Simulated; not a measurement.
# PdLi2Pb, RPBE with spin-orbit coupling: a self-consistent calculation at fixed positions

Program: an electronic-structure code (development build), plane waves with its own PAW datasets. The cell is a crystal's, with a point defect. It was generated, and needn't be a real material.

## Input

Lengths are in Å, energies in eV and positions fractional. Keys for the starting density, mixing and convergence are left out.

```yaml
crystal:
  lattice:
    - [0.025311, 3.193098, 3.209101]
    - [3.217189, 0.008374, 3.226038]
    - [3.180193, 3.173038, 0.045371]
  atoms:
    - { symbol: Pd, position: [0.736261, 0.804847, 0.751738] }
    - { symbol: Li, position: [0.28673, 0.264885, 0.189612] }
    - { symbol: Pb, position: [0.9942, 0.958163, 0.002284] }
    - { symbol: Li, position: [0.596979, 0.463475, 0.536923] }
kpoints:
  mp_grid: { grid: [5, 5, 5], shift: [0.5, 0.5, 0.5] }
magnetization:
  noncollinear: true
  spin_orbit: true
scf:
  occupations: { method: fermi_dirac, width: 0.0227 }
hamiltonian:
  pseudopotentials: { kind: paw_fr }
  xc: rpbe
basis:
  ecutwfc: 420
```

## Result

- Free energy: -19354.4272 eV per cell, -4838.6068 eV per atom (its zero depends on the PAW datasets)
- Energy extrapolated to zero smearing: -19354.4256 eV per cell
- Valence electrons: 38
- k-points at the start of the run: 63
- Spin: spinor wavefunctions, with every site's spin moment under 0.01 μB

Electrons near each atom are the smooth valence density's integral over a sphere (radii in Å: Pd 1.40, Li 1.40, Pb 1.40). The spheres may overlap, only waves up to 11 Å⁻¹ are summed, and the values aren't ionic charges.

| Atom | Electrons |
|---|---|
| Pd 1 | 17.43 |
| Li 2 | 2.90 |
| Pb 3 | 12.33 |
| Li 4 | 2.94 |

Long-wave Fourier components of the smooth valence density, as the integral over the cell of the density times exp(-iG·r), in electrons:

| h k l | d, Å | Re | Im |
|---|---|---|---|
| 1 1 1 | 3.710 | 3.30 | -7.15 |
| 0 1 0 | 3.697 | 11.1 | 12.4 |
| 1 0 0 | 3.671 | 5.65 | 12.9 |
| 0 0 1 | 3.640 | 7.86 | 11.8 |
| 1 1 0 | 3.194 | -4.21 | 5.40 |
| 0 1 1 | 3.186 | -3.62 | 5.68 |
| 1 0 1 | 3.179 | -4.84 | -2.47 |
| 1 2 1 | 2.278 | 14.7 | -2.99 |
| 2 1 1 | 2.263 | 15.6 | -1.73 |
| 1 -1 0 | 2.254 | 15.5 | 1.08 |
| 1 1 2 | 2.246 | 15.7 | -1.54 |
| 0 1 -1 | 2.243 | 15.9 | -1.45 |
| 1 0 -1 | 2.234 | 16.4 | -0.38 |
| 2 2 1 | 1.939 | 5.71 | 8.11 |

This state isn't known to be the ground state.
